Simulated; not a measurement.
# RuNaO2, r2SCAN: a self-consistent calculation at fixed positions

Program: an electronic-structure code (development build), plane waves with its own PAW datasets. The cell is strained, with displaced atoms. It was generated, and needn't be a real material.

## Input

Lengths are in Å, energies in eV and positions fractional. Keys for the starting density, mixing and convergence are left out.

```yaml
crystal:
  lattice:
    - [1.531282, 2.654411, 0.067152]
    - [-1.500074, 2.636393, 0.030507]
    - [0.056341, -1.660902, 5.46449]
  atoms:
    - { symbol: Ru, position: [0.49755, 0.526473, 0.515879] }
    - { symbol: Na, position: [0.968311, 0.010281, 0.985483] }
    - { symbol: O, position: [0.207216, 0.23018, 0.70868] }
    - { symbol: O, position: [0.775073, 0.746375, 0.284785] }
kpoints:
  mp_grid: { grid: [7, 7, 4], shift: [0.5, 0.5, 0.5] }
magnetization:
  spin_polarized: false
scf:
  occupations: { method: fermi_dirac }
  lower_state_search: "off"
hamiltonian:
  pseudopotentials: { kind: paw }
  xc: r2scan
basis:
  ecutwfc: 500
```

## Result

- Free energy: -8516.0788 eV per cell, -2129.0197 eV per atom (its zero depends on the PAW datasets)
- Energy extrapolated to zero smearing: -8516.0063 eV per cell
- Valence electrons: 37
- k-points at the start of the run: 98
- Spin: not polarised

Electrons near each atom are the smooth valence density's integral over a sphere (radii in Å: Ru 1.40, Na 1.40, O 0.95). The spheres may overlap, only waves up to 11 Å⁻¹ are summed, and the values aren't ionic charges.

| Atom | Electrons |
|---|---|
| Ru 1 | 15.33 |
| Na 2 | 8.52 |
| O 3 | 5.77 |
| O 4 | 5.66 |

Long-wave Fourier components of the smooth valence density, as the integral over the cell of the density times exp(-iG·r), in electrons:

| h k l | d, Å | Re | Im |
|---|---|---|---|
| 0 0 1 | 5.493 | -8.05 | 1.97 |
| 0 0 2 | 2.747 | 7.37 | -0.91 |
| 1 0 0 | 2.625 | -0.52 | 1.21 |
| 1 1 -1 | 2.596 | -2.27 | 0.66 |
| 0 1 0 | 2.583 | -1.53 | 0.98 |
| 1 1 0 | 2.545 | 6.58 | -1.40 |
| 0 1 -1 | 2.496 | 6.37 | -1.89 |
| 1 0 -1 | 2.488 | 6.23 | 1.31 |
| 1 0 1 | 2.265 | 18.9 | 1.54 |
| 0 1 1 | 2.207 | 18.8 | -1.03 |
| 1 1 -2 | 2.189 | 18.9 | 0.65 |
| 1 1 1 | 2.100 | 2.28 | 3.27 |
| 0 1 -2 | 2.052 | 1.70 | -1.43 |
| 1 0 -2 | 2.023 | 1.09 | -1.15 |

This state isn't known to be the ground state.
